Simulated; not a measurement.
# F12Sb2Mn, r2SCAN: a self-consistent calculation at fixed positions

Program: an electronic-structure code (development build), plane waves with its own PAW datasets. The cell is strained, with displaced atoms. It was generated, and needn't be a real material.

## Input

Lengths are in Å, energies in eV and positions fractional. Keys for the starting density, mixing and convergence are left out.

```yaml
crystal:
  lattice:
    - [5.188802, -0.046555, -0.058672]
    - [2.522314, 4.998557, 0.014038]
    - [0.008817, 2.821934, 8.609307]
  atoms:
    - { symbol: F, position: [0.960123, 0.238411, 0.570815] }
    - { symbol: F, position: [0.039296, 0.762424, 0.430519] }
    - { symbol: F, position: [0.981564, 0.235659, 0.865531] }
    - { symbol: F, position: [0.02231, 0.756115, 0.139626] }
    - { symbol: Sb, position: [0.234241, 0.988139, 0.761894] }
    - { symbol: Sb, position: [0.771695, 0.007675, 0.240446] }
    - { symbol: F, position: [0.516071, 0.766396, 0.927251] }
    - { symbol: F, position: [0.479517, 0.231139, 0.065524] }
    - { symbol: Mn, position: [0.514295, 0.493847, 0.503516] }
    - { symbol: F, position: [0.479421, 0.762132, 0.630562] }
    - { symbol: F, position: [0.532758, 0.221711, 0.371821] }
    - { symbol: F, position: [0.052248, 0.75598, 0.792224] }
    - { symbol: F, position: [0.945342, 0.234504, 0.210452] }
    - { symbol: F, position: [0.416596, 0.223007, 0.693144] }
    - { symbol: F, position: [0.581009, 0.767448, 0.315107] }
kpoints:
  mp_grid: { grid: [4, 4, 2], shift: [0.5, 0.5, 0.0] }
magnetization:
  spin_polarized: false
scf:
  occupations: { method: fermi_dirac }
  lower_state_search: "off"
hamiltonian:
  pseudopotentials: { kind: paw }
  xc: r2scan
basis:
  ecutwfc: 500
```

## Result

- Free energy: -26618.4523 eV per cell, -1774.5635 eV per atom (its zero depends on the PAW datasets)
- Energy extrapolated to zero smearing: -26618.3187 eV per cell
- Valence electrons: 129
- k-points at the start of the run: 16
- Spin: not polarised

Electrons near each atom are the smooth valence density's integral over a sphere (radii in Å: F 0.96, Sb 1.40, Mn 1.40). The spheres may overlap, only waves up to 11 Å⁻¹ are summed, and the values aren't ionic charges.

| Atom | Electrons |
|---|---|
| F 1 | 6.77 |
| F 2 | 6.77 |
| F 3 | 6.72 |
| F 4 | 6.73 |
| Sb 5 | 14.18 |
| Sb 6 | 14.12 |
| F 7 | 6.79 |
| F 8 | 6.73 |
| Mn 9 | 14.01 |
| F 10 | 6.74 |
| F 11 | 6.75 |
| F 12 | 6.74 |
| F 13 | 6.78 |
| F 14 | 6.77 |
| F 15 | 6.75 |

Long-wave Fourier components of the smooth valence density, as the integral over the cell of the density times exp(-iG·r), in electrons:

| h k l | d, Å | Re | Im |
|---|---|---|---|
| 0 0 1 | 8.585 | -14.1 | 0.65 |
| 0 1 1 | 4.874 | 11.9 | -0.54 |
| 0 1 0 | 4.758 | 17.5 | 0.02 |
| 1 0 0 | 4.595 | -8.77 | 1.24 |
| 1 1 0 | 4.516 | 17.5 | -0.76 |
| 1 0 -1 | 4.349 | -15.8 | -0.81 |
| 0 0 2 | 4.292 | -15.7 | 0.82 |
| 1 1 1 | 4.263 | 16.7 | 0.39 |
| 0 1 2 | 3.859 | -41.1 | 0.22 |
| 1 0 1 | 3.807 | 40.6 | -3.01 |
| 1 1 -1 | 3.775 | -39.6 | 1.16 |
| 0 1 -1 | 3.692 | 13.4 | 0.50 |
| 1 0 -2 | 3.420 | -15.1 | 1.10 |
| 1 1 2 | 3.368 | 12.4 | -1.02 |

This state isn't known to be the ground state. Spin polarisation was switched off, and a magnetic state may lie much lower.
